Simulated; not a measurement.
# VCl2, a composed functional: a self-consistent calculation at fixed positions

Program: an electronic-structure code (development build), plane waves with its own PAW datasets. The cell is a known structure type with other elements put in, at an estimated volume. It was generated, and needn't be a real material.

## Input

Lengths are in Å, energies in eV and positions fractional. Keys for the starting density, mixing and convergence are left out.

```yaml
crystal:
  lattice:
    - [3.66592386, 0.0, 0.0]
    - [-1.83296244, 3.17478355, 0.0]
    - [-1.83296244, 1.05825782, 5.9370039]
  atoms:
    - { symbol: V, position: [0.0, 0.0, 0.0], spin: 2.0 }
    - { symbol: Cl, position: [0.58833, 0.41167, 0.765], spin: 0.0 }
    - { symbol: Cl, position: [0.41167, 0.58833, 0.235], spin: 0.0 }
kpoints:
  mp_grid: { grid: [6, 6, 3], shift: [0, 0, 0] }
magnetization:
  spin_polarized: true
scf:
  occupations: { method: fermi_dirac }
hamiltonian:
  pseudopotentials: { kind: paw }
  xc:
    exchange: pbe
    correlation: pbe
    exx: { coeff: 0.354, omega: 0.326 }
basis:
  ecutwfc: 420
```

## Result

- Free energy: -5077.1847 eV per cell, -1692.3949 eV per atom (its zero depends on the PAW datasets)
- Energy extrapolated to zero smearing: -5077.1847 eV per cell
- Valence electrons: 27
- k-points at the start of the run: 34
- Spin: collinear
- Total spin moment of the cell: about 3.0 μB

Electrons near each atom are the smooth valence density's integral over a sphere (radii in Å: V 1.40, Cl 1.28). The spheres may overlap, only waves up to 11 Å⁻¹ are summed, and the values aren't ionic charges. The spin moments are the program's own, from other spheres that don't overlap.

| Atom | Electrons | Spin moment, μB |
|---|---|---|
| V 1 | 11.84 | 2.57 |
| Cl 2 | 6.30 | 0.00 |
| Cl 3 | 6.30 | 0.00 |

Long-wave Fourier components of the smooth valence density, as the integral over the cell of the density times exp(-iG·r), in electrons:

| h k l | d, Å | Re | Im |
|---|---|---|---|
| 0 0 1 | 5.937 | 12.3 | 0.00 |
| 1 0 0 | 3.126 | 2.25 | 0.00 |
| 0 1 0 | 3.126 | 2.25 | 0.00 |
| 1 -1 -1 | 3.126 | 2.25 | 0.00 |
| 1 0 -1 | 2.990 | 11.4 | 0.00 |
| 0 1 1 | 2.990 | 11.4 | 0.00 |
| 1 -1 0 | 2.990 | 11.4 | 0.00 |
| 0 0 2 | 2.969 | 1.56 | 0.00 |
| 1 0 1 | 2.585 | 4.09 | 0.00 |
| 0 1 -1 | 2.585 | 4.09 | 0.00 |
| 1 -1 -2 | 2.585 | 4.09 | 0.00 |
| 1 0 -2 | 2.370 | 11.2 | 0.00 |
| 0 1 2 | 2.370 | 11.2 | 0.00 |
| 1 -1 1 | 2.370 | 11.2 | 0.00 |

This state isn't known to be the ground state.
